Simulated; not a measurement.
# RuCa15S16, LDA +U: a self-consistent calculation at fixed positions

Program: an electronic-structure code (development build), plane waves with its own PAW datasets. The cell is a crystal's, with a point defect. It was generated, and needn't be a real material.

## Input

Lengths are in Å, energies in eV and positions fractional. Keys for the starting density, mixing and convergence are left out.

```yaml
crystal:
  lattice:
    - [-5.72931989, 5.72931989, 5.72931989]
    - [5.72931989, -5.72931989, 5.72931989]
    - [5.72931989, 5.72931989, -5.72931989]
  atoms:
    - { symbol: Ru, position: [0.0, 0.0, 0.0], spin: 5.0 }
    - { symbol: Ca, position: [0.0, 0.25, 0.75] }
    - { symbol: Ca, position: [0.0, 0.5, 0.5] }
    - { symbol: Ca, position: [0.0, 0.75, 0.25] }
    - { symbol: Ca, position: [0.25, 0.0, 0.75] }
    - { symbol: Ca, position: [0.25, 0.25, 0.5] }
    - { symbol: Ca, position: [0.25, 0.5, 0.25] }
    - { symbol: Ca, position: [0.25, 0.75, 0.0] }
    - { symbol: Ca, position: [0.5, 0.0, 0.5] }
    - { symbol: Ca, position: [0.5, 0.25, 0.25] }
    - { symbol: Ca, position: [0.5, 0.5, 0.0] }
    - { symbol: Ca, position: [0.5, 0.75, 0.75] }
    - { symbol: Ca, position: [0.75, 0.0, 0.25] }
    - { symbol: Ca, position: [0.75, 0.25, 0.0] }
    - { symbol: Ca, position: [0.75, 0.5, 0.75] }
    - { symbol: Ca, position: [0.75, 0.75, 0.5] }
    - { symbol: S, position: [0.5, 0.5, 0.5] }
    - { symbol: S, position: [0.5, 0.75, 0.25] }
    - { symbol: S, position: [0.5, 0.0, 0.0] }
    - { symbol: S, position: [0.5, 0.25, 0.75] }
    - { symbol: S, position: [0.75, 0.5, 0.25] }
    - { symbol: S, position: [0.738862262, 0.738862262, 0.0] }
    - { symbol: S, position: [0.738862262, 0.0, 0.738862262] }
    - { symbol: S, position: [0.75, 0.25, 0.5] }
    - { symbol: S, position: [0.0, 0.5, 0.0] }
    - { symbol: S, position: [0.0, 0.738862262, 0.738862262] }
    - { symbol: S, position: [0.0, 0.0, 0.5] }
    - { symbol: S, position: [0.0, 0.261137738, 0.261137738] }
    - { symbol: S, position: [0.25, 0.5, 0.75] }
    - { symbol: S, position: [0.25, 0.75, 0.5] }
    - { symbol: S, position: [0.261137738, 0.0, 0.261137738] }
    - { symbol: S, position: [0.261137738, 0.261137738, 0.0] }
kpoints:
  mp_grid: { grid: [3, 3, 3], shift: [0.5, 0.5, 0.5] }
magnetization:
  spin_polarized: true
scf:
  occupations: { method: fermi_dirac, width: 0.0392 }
hamiltonian:
  pseudopotentials: { kind: paw }
  xc: lda
  hubbard:
    projectors: all-electron-ortho-atomic
    sites: [{ species: Ru, l: d, u_eff: 3.04 }]
basis:
  ecutwfc: 420
total_charge: 1
```

## Result

- Free energy: -46327.5392 eV per cell, -1447.7356 eV per atom (its zero depends on the PAW datasets)
- Energy extrapolated to zero smearing: -46327.5143 eV per cell
- Valence electrons: 261
- k-points at the start of the run: 14 (the crystal's symmetry wasn't imposed)
- Spin: collinear

Electrons near each atom are the smooth valence density's integral over a sphere (radii in Å: Ru 1.40, Ca 1.40, S 1.32). The spheres may overlap, only waves up to 11 Å⁻¹ are summed, and the values aren't ionic charges. The spin moments are the program's own, from other spheres that don't overlap.

| Atom | Electrons | Spin moment, μB |
|---|---|---|
| Ru 1 | 14.23 | 3.08 |
| Ca 2 | 8.44 | 0.00 |
| Ca 3 | 8.49 | 0.01 |
| Ca 4 | 8.44 | 0.00 |
| Ca 5 | 8.44 | 0.00 |
| Ca 6 | 8.44 | 0.00 |
| Ca 7 | 8.44 | 0.00 |
| Ca 8 | 8.44 | 0.00 |
| Ca 9 | 8.49 | 0.01 |
| Ca 10 | 8.44 | 0.00 |
| Ca 11 | 8.49 | 0.01 |
| Ca 12 | 8.44 | 0.00 |
| Ca 13 | 8.44 | 0.00 |
| Ca 14 | 8.44 | 0.00 |
| Ca 15 | 8.44 | 0.00 |
| Ca 16 | 8.44 | 0.00 |
| S 17 | 5.32 | 0.00 |
| S 18 | 5.32 | -0.01 |
| S 19 | 5.32 | 0.00 |
| S 20 | 5.32 | -0.01 |
| S 21 | 5.32 | -0.01 |
| S 22 | 5.28 | 0.07 |
| S 23 | 5.28 | 0.01 |
| S 24 | 5.32 | -0.01 |
| S 25 | 5.32 | 0.00 |
| S 26 | 5.28 | 0.01 |
| S 27 | 5.32 | 0.00 |
| S 28 | 5.28 | 0.01 |
| S 29 | 5.32 | -0.01 |
| S 30 | 5.32 | -0.01 |
| S 31 | 5.28 | 0.01 |
| S 32 | 5.28 | 0.07 |

Eigenvalues of the Hubbard occupation matrices (spin up; spin down):

- Ru 1 4d: 0.95 0.98 1.00 1.00 1.00; 0.07 0.07 0.24 0.33 0.99

Long-wave Fourier components of the smooth valence density, as its integral over the cell times exp(-iG·r), in electrons:

| h k l | d, Å | Re | Im |
|---|---|---|---|
| 0 0 1 | 8.102 | 4.14 | 0.00 |
| 0 1 0 | 8.102 | 4.15 | 0.00 |
| 0 1 -1 | 8.102 | 4.15 | 0.00 |
| 1 0 0 | 8.102 | 4.15 | 0.00 |
| 1 0 -1 | 8.102 | 4.15 | 0.00 |
| 1 -1 0 | 8.102 | 4.14 | 0.00 |
| 1 1 -1 | 5.729 | 5.52 | 0.00 |
| 1 -1 1 | 5.729 | 5.45 | 0.00 |
| 1 -1 -1 | 5.729 | 5.45 | 0.00 |
| 2 -1 -1 | 4.678 | 4.02 | 0.00 |
| 0 1 1 | 4.678 | 4.02 | 0.00 |
| 0 1 -2 | 4.678 | 4.02 | 0.00 |
| 0 2 -1 | 4.678 | 4.05 | 0.00 |
| 1 0 1 | 4.678 | 4.02 | 0.00 |

This state isn't known to be the ground state.
